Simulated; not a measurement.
# FeCl2, a composed functional: a self-consistent calculation at fixed positions

Program: an electronic-structure code (development build), plane waves with its own PAW datasets. The system is an isolated atom, molecule or cluster in a periodic box.

## Input

Lengths are in Å, energies in eV and positions fractional. Keys for the starting density, mixing and convergence are left out.

```yaml
crystal:
  lattice:
    - [11.465252, 0.0, 0.0]
    - [0.0, 13.130156, 0.0]
    - [0.0, 0.0, 10.818461]
  atoms:
    - { symbol: Fe, position: [0.422361552, 0.470252782, 0.466546274], spin: 4 }
    - { symbol: Cl, position: [0.476611978, 0.631193929, 0.447612794] }
    - { symbol: Cl, position: [0.577638448, 0.368806071, 0.552387206] }
kpoints:
  mp_grid: { grid: [1, 1, 1], shift: [0, 0, 0] }
magnetization:
  spin_polarized: true
scf:
  occupations: { method: fermi_dirac }
hamiltonian:
  pseudopotentials: { kind: paw }
  xc: { exchange: pbesol, correlation: pbesol, exx: { coeff: 0.428 } }
basis:
  ecutwfc: 420
```

## Result

- Free energy: -6607.2734 eV per cell, -2202.4245 eV per atom (its zero depends on the PAW datasets)
- Energy extrapolated to zero smearing: -6607.2734 eV per cell
- Valence electrons: 30
- k-points at the start of the run: 1
- Spin: collinear
- Total spin moment of the cell: about 4.0 μB

Electrons near each atom are the smooth valence density's integral over a sphere (radii in Å: Fe 1.40, Cl 1.28). The spheres may overlap, only waves up to 11 Å⁻¹ are summed, and the values aren't ionic charges. The spin moments are the program's own, from other spheres that don't overlap.

| Atom | Electrons | Spin moment, μB |
|---|---|---|
| Fe 1 | 14.82 | 3.53 |
| Cl 2 | 6.23 | 0.05 |
| Cl 3 | 6.17 | 0.03 |

Long-wave Fourier components of the smooth valence density, as its integral over the cell times exp(-iG·r), in electrons:

| h k l | d, Å | Re | Im |
|---|---|---|---|
| 0 1 0 | 13.130 | -24.3 | -2.77 |
| 1 0 0 | 11.465 | -26.3 | -4.64 |
| 0 0 1 | 10.819 | -27.7 | -3.05 |
| 1 1 0 | 8.636 | 23.2 | 7.09 |
| 1 -1 0 | 8.636 | 19.5 | 3.23 |
| 0 1 1 | 8.349 | 25.2 | 5.61 |
| 0 1 -1 | 8.349 | 20.0 | -0.30 |
| 1 0 1 | 7.869 | 21.6 | 7.42 |
| 1 0 -1 | 7.869 | 27.0 | 1.70 |
| 1 1 1 | 6.749 | -21.5 | -8.91 |
| 1 1 -1 | 6.749 | -21.2 | -4.87 |
| 1 -1 1 | 6.749 | -13.7 | -6.54 |
| 1 -1 -1 | 6.749 | -22.8 | 0.25 |
| 0 2 0 | 6.565 | 12.3 | 5.07 |

This state isn't known to be the ground state.
